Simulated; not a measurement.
# RhPd2, r2SCAN: a self-consistent calculation at fixed positions

Program: an electronic-structure code (development build), plane waves with its own PAW datasets. The cell is a known structure type with other elements put in, then strained and with its atoms displaced. It was generated, and needn't be a real material.

## Input

Lengths are in Å, energies in eV and positions fractional. Keys for the starting density, mixing and convergence are left out.

```yaml
crystal:
  lattice:
    - [-0.007511, 3.738585, -0.004433]
    - [3.775046, -0.007511, -0.058348]
    - [1.95458, 1.870918, -4.594455]
  atoms:
    - { symbol: Rh, position: [0.959332, 0.008006, 0.998516] }
    - { symbol: Pd, position: [0.715362, 0.250117, 0.513716] }
    - { symbol: Pd, position: [0.274952, 0.708072, 0.484548] }
kpoints:
  mp_grid: { grid: [5, 5, 4], shift: [0.0, 0.5, 0.5] }
magnetization:
  spin_polarized: false
scf:
  occupations: { method: fermi_dirac }
  lower_state_search: "off"
hamiltonian:
  pseudopotentials: { kind: paw }
  xc: r2scan
basis:
  ecutwfc: 500
```

## Result

- Free energy: -20383.5425 eV per cell, -6794.5142 eV per atom (its zero depends on the PAW datasets)
- Energy extrapolated to zero smearing: -20383.4447 eV per cell
- Valence electrons: 53
- k-points at the start of the run: 50
- Spin: not polarised

Electrons near each atom are the smooth valence density's integral over a sphere (radii in Å: Rh 1.40, Pd 1.40). The spheres may overlap, only waves up to 11 Å⁻¹ are summed, and the values aren't ionic charges.

| Atom | Electrons |
|---|---|
| Rh 1 | 15.76 |
| Pd 2 | 17.22 |
| Pd 3 | 17.23 |

Long-wave Fourier components of the smooth valence density, as its integral over the cell times exp(-iG·r), in electrons:

| h k l | d, Å | Re | Im |
|---|---|---|---|
| 0 0 1 | 4.561 | -15.5 | -0.03 |
| 0 1 1 | 3.526 | 17.7 | 0.30 |
| 1 0 1 | 3.462 | 13.9 | 3.19 |
| 1 0 0 | 3.456 | 6.62 | 2.84 |
| 0 1 0 | 3.450 | 8.40 | -1.04 |
| 1 -1 0 | 2.661 | -10.6 | 4.92 |
| 1 1 1 | 2.651 | -11.2 | -1.42 |
| 0 1 2 | 2.405 | 2.71 | -1.11 |
| 1 0 2 | 2.362 | 7.94 | 2.27 |
| 1 0 -1 | 2.356 | 13.2 | 2.16 |
| 0 1 -1 | 2.333 | 8.98 | -0.40 |
| 1 -1 -1 | 2.319 | 24.3 | 0.65 |
| 1 1 2 | 2.316 | 25.6 | 4.90 |
| 0 0 2 | 2.281 | 25.5 | 0.34 |

This state isn't known to be the ground state.
